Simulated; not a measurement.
# DyPd2, r2SCAN: a self-consistent calculation at fixed positions

Program: an electronic-structure code (development build), plane waves with its own PAW datasets. The system is an isolated atom, molecule or cluster in a periodic box.

## Input

Lengths are in Å, energies in eV and positions fractional. Keys for the starting density, mixing and convergence are left out.

```yaml
crystal:
  lattice:
    - [11.838001, 0.0, 0.0]
    - [0.0, 11.838001, 0.0]
    - [0.0, 0.0, 11.838001]
  atoms:
    - { symbol: Dy, position: [0.5, 0.5, 0.5], spin: 5 }
    - { symbol: Pd, position: [0.639103432, 0.639103432, 0.639103432], spin: 1 }
    - { symbol: Pd, position: [0.639103432, 0.360896568, 0.360896568], spin: 1 }
kpoints:
  mp_grid: { grid: [1, 1, 1], shift: [0.0, 0.0, 0.0] }
magnetization:
  spin_polarized: true
scf:
  occupations: { method: gaussian, width: 0.0621 }
hamiltonian:
  pseudopotentials: { kind: paw }
  xc: r2scan
basis:
  ecutwfc: 500
```

## Result

- Free energy: -24583.1713 eV per cell, -8194.3904 eV per atom (its zero depends on the PAW datasets)
- Energy extrapolated to zero smearing: -24583.1542 eV per cell
- Valence electrons: 56
- k-points at the start of the run: 1
- Spin: collinear
- Total spin moment of the cell: about 4.8 μB

Electrons near each atom are the smooth valence density's integral over a sphere (radii in Å: Dy 1.40, Pd 1.40). The spheres may overlap, only waves up to 11 Å⁻¹ are summed, and the values aren't ionic charges. The spin moments are the program's own, from other spheres that don't overlap.

| Atom | Electrons | Spin moment, μB |
|---|---|---|
| Dy 1 | 17.73 | 4.45 |
| Pd 2 | 17.06 | 0.01 |
| Pd 3 | 17.06 | 0.01 |

Long-wave Fourier components of the smooth valence density, as its integral over the cell times exp(-iG·r), in electrons:

| h k l | d, Å | Re | Im |
|---|---|---|---|
| 0 0 1 | 11.838 | -41.6 | 0.00 |
| 0 1 0 | 11.838 | -41.6 | 0.00 |
| 1 0 0 | 11.838 | -41.6 | 27.1 |
| 0 1 1 | 8.371 | 12.3 | 0.00 |
| 0 1 -1 | 8.371 | 52.4 | 0.00 |
| 1 0 1 | 8.371 | 32.4 | -17.0 |
| 1 0 -1 | 8.371 | 32.4 | -17.0 |
| 1 1 0 | 8.371 | 32.4 | -17.0 |
| 1 -1 0 | 8.371 | 32.4 | -17.0 |
| 1 1 1 | 6.835 | -13.8 | -4.11 |
| 1 1 -1 | 6.835 | -39.0 | 25.4 |
| 1 -1 1 | 6.835 | -39.0 | 25.4 |
| 1 -1 -1 | 6.835 | -13.8 | -4.11 |
| 0 0 2 | 5.919 | 11.5 | 0.00 |

This state isn't known to be the ground state.
